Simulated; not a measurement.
# Ga2O6La2, r2SCAN: a self-consistent calculation at fixed positions

Program: an electronic-structure code (development build), plane waves with its own PAW datasets. The cell is strained, with displaced atoms. It was generated, and needn't be a real material.

## Input

Lengths are in Å, energies in eV and positions fractional. Keys for the starting density, mixing and convergence are left out.

```yaml
crystal:
  lattice:
    - [2.733456, 1.581571, 4.548588]
    - [-2.680339, 1.603211, 4.507978]
    - [0.045299, -3.208535, 4.536775]
  atoms:
    - { symbol: Ga, position: [0.998823, 0.987734, 0.037936] }
    - { symbol: Ga, position: [0.436779, 0.565057, 0.464314] }
    - { symbol: O, position: [0.817987, 0.662806, 0.239112] }
    - { symbol: O, position: [0.183873, 0.839217, 0.702631] }
    - { symbol: O, position: [0.711985, 0.209238, 0.821451] }
    - { symbol: O, position: [0.155829, 0.326933, 0.774289] }
    - { symbol: O, position: [0.768466, 0.181179, 0.258039] }
    - { symbol: O, position: [0.316891, 0.713847, 0.219901] }
    - { symbol: La, position: [0.209819, 0.277742, 0.255718] }
    - { symbol: La, position: [0.729176, 0.789183, 0.741391] }
kpoints:
  mp_grid: { grid: [4, 4, 4], shift: [0.0, 0.0, 0.0] }
magnetization:
  spin_polarized: false
scf:
  occupations: { method: fermi_dirac }
  lower_state_search: "off"
hamiltonian:
  pseudopotentials: { kind: paw }
  xc: r2scan
basis:
  ecutwfc: 500
```

## Result

- Free energy: -23529.6414 eV per cell, -2352.9641 eV per atom (its zero depends on the PAW datasets)
- Energy extrapolated to zero smearing: -23529.6414 eV per cell
- Valence electrons: 84
- k-points at the start of the run: 36
- Spin: not polarised

Electrons near each atom are the smooth valence density's integral over a sphere (radii in Å: Ga 1.40, O 0.95, La 1.40). The spheres may overlap, only waves up to 11 Å⁻¹ are summed, and the values aren't ionic charges.

| Atom | Electrons |
|---|---|
| Ga 1 | 14.01 |
| Ga 2 | 14.10 |
| O 3 | 5.83 |
| O 4 | 5.78 |
| O 5 | 5.70 |
| O 6 | 5.75 |
| O 7 | 5.94 |
| O 8 | 6.12 |
| La 9 | 8.33 |
| La 10 | 8.19 |

Long-wave Fourier components of the smooth valence density, as the integral over the cell of the density times exp(-iG·r), in electrons:

| h k l | d, Å | Re | Im |
|---|---|---|---|
| 0 0 1 | 4.532 | 2.09 | -5.52 |
| 1 1 1 | 4.531 | -1.53 | -3.72 |
| 1 0 0 | 4.457 | 6.20 | -2.59 |
| 0 1 0 | 4.448 | 1.27 | 4.24 |
| 1 1 0 | 3.915 | 18.1 | 2.16 |
| 1 0 1 | 3.910 | 15.2 | 6.44 |
| 0 1 1 | 3.845 | 17.0 | -0.82 |
| 1 1 2 | 2.778 | 14.8 | -1.36 |
| 2 1 1 | 2.768 | 14.3 | 7.23 |
| 0 1 -1 | 2.765 | 12.9 | -8.70 |
| 1 0 -1 | 2.746 | 14.8 | 4.03 |
| 1 2 1 | 2.741 | 17.8 | -3.41 |
| 1 -1 0 | 2.707 | 11.2 | 9.77 |
| 2 1 2 | 2.372 | 2.23 | -9.85 |

This state isn't known to be the ground state.
